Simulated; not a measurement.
# Si16C15, PBE: a self-consistent calculation at fixed positions

Program: an electronic-structure code (development build), plane waves with its own PAW datasets. The cell is a crystal's, with a point defect. It was generated, and needn't be a real material.

## Input

Lengths are in Å, energies in eV and positions fractional. Keys for the starting density, mixing and convergence are left out.

```yaml
crystal:
  lattice:
    - [6.14780496, 0.0, 0.0]
    - [-3.07390248, 5.32415528, 0.0]
    - [0.0, 0.0, 9.92870502]
  atoms:
    - { symbol: Si, position: [0.166666667, 0.833333333, 0.0] }
    - { symbol: Si, position: [0.166666667, 0.833333333, 0.5] }
    - { symbol: Si, position: [0.177048713, 0.338524356, 0.001884341], spin: 0.25 }
    - { symbol: Si, position: [0.166666667, 0.333333333, 0.5] }
    - { symbol: Si, position: [0.661475644, 0.822951287, 0.001884341], spin: 0.25 }
    - { symbol: Si, position: [0.666666667, 0.833333333, 0.5] }
    - { symbol: Si, position: [0.661475644, 0.338524356, 0.001884341], spin: 0.25 }
    - { symbol: Si, position: [0.666666667, 0.333333333, 0.5] }
    - { symbol: Si, position: [0.333333333, 0.666666667, 0.25] }
    - { symbol: Si, position: [0.333333333, 0.666666667, 0.75] }
    - { symbol: Si, position: [0.333333333, 0.166666667, 0.25] }
    - { symbol: Si, position: [0.333333333, 0.166666667, 0.75] }
    - { symbol: Si, position: [0.833333333, 0.666666667, 0.25] }
    - { symbol: Si, position: [0.833333333, 0.666666667, 0.75] }
    - { symbol: Si, position: [0.833333333, 0.166666667, 0.25] }
    - { symbol: Si, position: [0.833333333, 0.166666667, 0.744122495], spin: 0.25 }
    - { symbol: C, position: [0.166666667, 0.833333333, 0.1895] }
    - { symbol: C, position: [0.166666667, 0.833333333, 0.6895] }
    - { symbol: C, position: [0.166666667, 0.333333333, 0.1895] }
    - { symbol: C, position: [0.166666667, 0.333333333, 0.6895] }
    - { symbol: C, position: [0.666666667, 0.833333333, 0.1895] }
    - { symbol: C, position: [0.666666667, 0.833333333, 0.6895] }
    - { symbol: C, position: [0.666666667, 0.333333333, 0.1895] }
    - { symbol: C, position: [0.666666667, 0.333333333, 0.6895] }
    - { symbol: C, position: [0.333333333, 0.666666667, 0.4395] }
    - { symbol: C, position: [0.333333333, 0.666666667, 0.9395] }
    - { symbol: C, position: [0.333333333, 0.166666667, 0.4395] }
    - { symbol: C, position: [0.333333333, 0.166666667, 0.9395] }
    - { symbol: C, position: [0.833333333, 0.666666667, 0.4395] }
    - { symbol: C, position: [0.833333333, 0.666666667, 0.9395] }
    - { symbol: C, position: [0.833333333, 0.166666667, 0.4395] }
kpoints:
  mp_grid: { grid: [4, 4, 2], shift: [0.0, 0.0, 0.5] }
magnetization:
  spin_polarized: true
scf:
  occupations: { method: fermi_dirac, width: 0.0895 }
hamiltonian:
  pseudopotentials: { kind: paw }
  xc: pbe
basis:
  ecutwfc: 420
total_charge: 3
```

## Result

- Free energy: -13969.9261 eV per cell, -450.6428 eV per atom (its zero depends on the PAW datasets)
- Energy extrapolated to zero smearing: -13969.8786 eV per cell
- Valence electrons: 121
- k-points at the start of the run: 5
- Spin: collinear, with every site's spin moment under 0.01 μB

Electrons near each atom are the smooth valence density's integral over a sphere (radii in Å: Si 1.40, C 1.06). The spheres may overlap, only waves up to 11 Å⁻¹ are summed, and the values aren't ionic charges.

| Atom | Electrons |
|---|---|
| Si 1 | 4.50 |
| Si 2 | 4.49 |
| Si 3 | 4.08 |
| Si 4 | 4.49 |
| Si 5 | 4.08 |
| Si 6 | 4.49 |
| Si 7 | 4.08 |
| Si 8 | 4.49 |
| Si 9 | 4.50 |
| Si 10 | 4.50 |
| Si 11 | 4.50 |
| Si 12 | 4.50 |
| Si 13 | 4.50 |
| Si 14 | 4.50 |
| Si 15 | 4.49 |
| Si 16 | 4.09 |
| C 17 | 4.23 |
| C 18 | 4.23 |
| C 19 | 4.24 |
| C 20 | 4.24 |
| C 21 | 4.24 |
| C 22 | 4.24 |
| C 23 | 4.24 |
| C 24 | 4.24 |
| C 25 | 4.22 |
| C 26 | 4.25 |
| C 27 | 4.22 |
| C 28 | 4.25 |
| C 29 | 4.22 |
| C 30 | 4.25 |
| C 31 | 4.23 |

Long-wave Fourier components of the smooth valence density, as its integral over the cell times exp(-iG·r), in electrons:

| h k l | d, Å | Re | Im |
|---|---|---|---|
| 0 0 1 | 9.929 | -3.79 | -1.59 |
| 1 0 0 | 5.324 | -2.02 | -3.28 |
| 0 1 0 | 5.324 | -2.02 | 3.28 |
| 1 -1 0 | 5.324 | 2.02 | -3.28 |
| 0 0 2 | 4.964 | -2.59 | -2.78 |
| 0 1 1 | 4.692 | -3.01 | 2.34 |
| 0 1 -1 | 4.692 | -0.74 | 3.61 |
| 1 0 1 | 4.692 | -0.74 | -3.61 |
| 1 0 -1 | 4.692 | -3.01 | -2.34 |
| 1 -1 1 | 4.692 | 3.01 | -2.34 |
| 1 -1 -1 | 4.692 | 0.74 | -3.61 |
| 1 0 2 | 3.631 | 0.64 | -3.02 |
| 1 0 -2 | 3.631 | -3.12 | -0.85 |
| 1 -1 2 | 3.631 | 3.12 | -0.85 |

This state isn't known to be the ground state.
